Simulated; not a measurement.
# N2Ag2O2C2, r2SCAN: a self-consistent calculation at fixed positions

Program: an electronic-structure code (development build), plane waves with its own PAW datasets. The cell is strained, with displaced atoms. It was generated, and needn't be a real material.

## Input

Lengths are in Å, energies in eV and positions fractional. Keys for the starting density, mixing and convergence are left out.

```yaml
crystal:
  lattice:
    - [5.390288, 0.007504, -0.005231]
    - [0.008736, 6.402964, -0.059202]
    - [-0.003265, -0.031738, 3.433401]
  atoms:
    - { symbol: "N", position: [0.784706, 0.244765, 0.24039] }
    - { symbol: "N", position: [0.222106, 0.744422, 0.769325] }
    - { symbol: Ag, position: [0.991534, 0.002638, 0.989333] }
    - { symbol: Ag, position: [0.998477, 0.495516, 0.986311] }
    - { symbol: O, position: [0.371609, 0.252568, 0.460311] }
    - { symbol: O, position: [0.626419, 0.751624, 0.567955] }
    - { symbol: C, position: [0.588041, 0.256241, 0.358061] }
    - { symbol: C, position: [0.419474, 0.743514, 0.665173] }
kpoints:
  mp_grid: { grid: [4, 3, 5], shift: [0.0, 0.0, 0.0] }
magnetization:
  spin_polarized: false
scf:
  occupations: { method: gaussian, width: 0.2823 }
  lower_state_search: "off"
hamiltonian:
  pseudopotentials: { kind: paw }
  xc: r2scan
basis:
  ecutwfc: 500
```

## Result

- Free energy: -17614.4028 eV per cell, -2201.8004 eV per atom (its zero depends on the PAW datasets)
- Energy extrapolated to zero smearing: -17614.4028 eV per cell
- Valence electrons: 68
- k-points at the start of the run: 31
- Spin: not polarised

Electrons near each atom are the smooth valence density's integral over a sphere (radii in Å: N 1.02, Ag 1.40, O 0.95, C 1.06). The spheres may overlap, only waves up to 11 Å⁻¹ are summed, and the values aren't ionic charges.

| Atom | Electrons |
|---|---|
| N 1 | 5.57 |
| N 2 | 5.60 |
| Ag 3 | 18.01 |
| Ag 4 | 17.98 |
| O 5 | 5.95 |
| O 6 | 6.06 |
| C 7 | 5.70 |
| C 8 | 6.02 |

Long-wave Fourier components of the smooth valence density, as its integral over the cell times exp(-iG·r), in electrons:

| h k l | d, Å | Re | Im |
|---|---|---|---|
| 0 1 0 | 6.402 | -0.31 | -0.76 |
| 1 0 0 | 5.390 | 21.6 | 1.05 |
| 1 1 0 | 4.129 | 3.67 | 0.08 |
| 1 -1 0 | 4.118 | -3.30 | 1.99 |
| 0 0 1 | 3.433 | 16.4 | 3.09 |
| 0 2 0 | 3.201 | 5.43 | 0.04 |
| 0 1 -1 | 3.049 | 13.5 | 0.60 |
| 0 1 1 | 3.002 | -13.1 | -0.32 |
| 1 0 -1 | 2.898 | 26.2 | -0.42 |
| 1 0 1 | 2.893 | 38.4 | 1.64 |
| 1 2 0 | 2.756 | 31.5 | 0.79 |
| 1 -2 0 | 2.749 | 31.7 | 0.70 |
| 2 0 0 | 2.695 | 18.8 | 1.64 |
| 1 1 -1 | 2.657 | 1.71 | 0.40 |

This state isn't known to be the ground state.
